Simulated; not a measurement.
# AlCl4, a composed functional: a self-consistent calculation at fixed positions

Program: an electronic-structure code (development build), plane waves with its own PAW datasets. The system is an isolated atom, molecule or cluster in a periodic box.

## Input

Lengths are in Å, energies in eV and positions fractional. Keys for the starting density, mixing and convergence are left out.

```yaml
crystal:
  lattice:
    - [11.474035, 0.0, 0.0]
    - [0.0, 10.430029, 0.0]
    - [0.0, 0.0, 11.527579]
  atoms:
    - { symbol: Al, position: [0.498903515, 0.490001231, 0.518977576], spin: 0.2 }
    - { symbol: Cl, position: [0.356246386, 0.38024705, 0.534015939], spin: 0.2 }
    - { symbol: Cl, position: [0.506453534, 0.569833793, 0.358015451], spin: 0.2 }
    - { symbol: Cl, position: [0.643753614, 0.377188028, 0.537394687], spin: 0.2 }
    - { symbol: Cl, position: [0.498139745, 0.622811972, 0.641984549], spin: 0.2 }
kpoints:
  mp_grid: { grid: [1, 1, 1], shift: [0, 0, 0] }
magnetization:
  spin_polarized: true
scf:
  occupations: { method: gaussian, width: 0.0107 }
hamiltonian:
  pseudopotentials: { kind: paw }
  xc: { exchange: pbesol, correlation: pbesol, exx: { coeff: 0.203 } }
basis:
  ecutwfc: 420
```

## Result

- Free energy: -4795.6832 eV per cell, -959.1366 eV per atom (its zero depends on the PAW datasets)
- Energy extrapolated to zero smearing: -4795.6832 eV per cell
- Valence electrons: 31
- k-points at the start of the run: 1
- Spin: collinear
- Total spin moment of the cell: about 1.0 μB

Electrons near each atom are the smooth valence density's integral over a sphere (radii in Å: Al 1.40, Cl 1.28). The spheres may overlap, only waves up to 11 Å⁻¹ are summed, and the values aren't ionic charges. The spin moments are the program's own, from other spheres that don't overlap.

| Atom | Electrons | Spin moment, μB |
|---|---|---|
| Al 1 | 3.71 | -0.01 |
| Cl 2 | 6.25 | 0.14 |
| Cl 3 | 6.22 | 0.17 |
| Cl 4 | 6.21 | 0.19 |
| Cl 5 | 6.27 | 0.13 |

Long-wave Fourier components of the smooth valence density, as its integral over the cell times exp(-iG·r), in electrons:

| h k l | d, Å | Re | Im |
|---|---|---|---|
| 0 0 1 | 11.528 | -24.0 | 3.29 |
| 1 0 0 | 11.474 | -24.2 | 0.16 |
| 0 1 0 | 10.430 | -22.8 | -1.86 |
| 1 0 1 | 8.132 | 18.1 | -2.10 |
| 1 0 -1 | 8.132 | 17.8 | 1.98 |
| 0 1 1 | 7.734 | 18.1 | 2.79 |
| 0 1 -1 | 7.734 | 16.9 | 5.55 |
| 1 1 0 | 7.718 | 18.1 | -1.62 |
| 1 -1 0 | 7.718 | 18.1 | 1.45 |
| 1 1 1 | 6.413 | -13.3 | -0.13 |
| 1 1 -1 | 6.413 | -13.3 | -1.65 |
| 1 -1 1 | 6.413 | -13.6 | 1.27 |
| 1 -1 -1 | 6.413 | -13.0 | 0.54 |
| 0 0 2 | 5.764 | 9.76 | -5.46 |

This state isn't known to be the ground state.
